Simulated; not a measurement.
# Si2Pd2Th, r2SCAN: a self-consistent calculation at fixed positions

Program: an electronic-structure code (development build), plane waves with its own PAW datasets. The cell is a known structure type with other elements put in, at an estimated volume. It was generated, and needn't be a real material.

## Input

Lengths are in Å, energies in eV and positions fractional. Keys for the starting density, mixing and convergence are left out.

```yaml
crystal:
  lattice:
    - [0.0, 4.236564, 0.0]
    - [4.236564, 0.0, 0.0]
    - [2.118282, 2.118282, -4.870888]
  atoms:
    - { symbol: Si, position: [0.375, 0.375, 0.25] }
    - { symbol: Si, position: [0.625, 0.625, 0.75] }
    - { symbol: Pd, position: [0.75, 0.25, 0.5] }
    - { symbol: Pd, position: [0.25, 0.75, 0.5] }
    - { symbol: Th, position: [0.0, 0.0, 0.0] }
kpoints:
  mp_grid: { grid: [5, 5, 4], shift: [0.0, 0.0, 0.5] }
magnetization:
  spin_polarized: false
scf:
  occupations: { method: fermi_dirac }
  lower_state_search: "off"
hamiltonian:
  pseudopotentials: { kind: paw }
  xc: r2scan
basis:
  ecutwfc: 500
```

## Result

- Free energy: -28498.9264 eV per cell, -5699.7853 eV per atom (its zero depends on the PAW datasets)
- Energy extrapolated to zero smearing: -28498.8871 eV per cell
- Valence electrons: 56
- k-points at the start of the run: 30
- Spin: not polarised

Electrons near each atom are the smooth valence density's integral over a sphere (radii in Å: Si 1.40, Pd 1.40, Th 1.40). The spheres may overlap, only waves up to 11 Å⁻¹ are summed, and the values aren't ionic charges.

| Atom | Electrons |
|---|---|
| Si 1 | 3.74 |
| Si 2 | 3.74 |
| Pd 3 | 17.67 |
| Pd 4 | 17.67 |
| Th 5 | 8.48 |

Long-wave Fourier components of the smooth valence density, as its integral over the cell times exp(-iG·r), in electrons:

| h k l | d, Å | Re | Im |
|---|---|---|---|
| 0 0 1 | 4.871 | -22.7 | 0.00 |
| 0 1 0 | 3.885 | 3.11 | 0.00 |
| 0 1 1 | 3.885 | 3.11 | 0.00 |
| 1 0 0 | 3.885 | 3.11 | 0.00 |
| 1 0 1 | 3.885 | 3.11 | 0.00 |
| 1 1 1 | 2.996 | -17.5 | 0.00 |
| 1 -1 0 | 2.996 | -17.5 | 0.00 |
| 0 1 2 | 2.577 | 3.44 | 0.00 |
| 0 1 -1 | 2.577 | 3.44 | 0.00 |
| 1 0 2 | 2.577 | 3.44 | 0.00 |
| 1 0 -1 | 2.577 | 3.44 | 0.00 |
| 1 1 0 | 2.552 | 22.6 | 0.00 |
| 1 1 2 | 2.552 | 22.7 | 0.00 |
| 1 -1 1 | 2.552 | 22.7 | 0.00 |

This state isn't known to be the ground state.
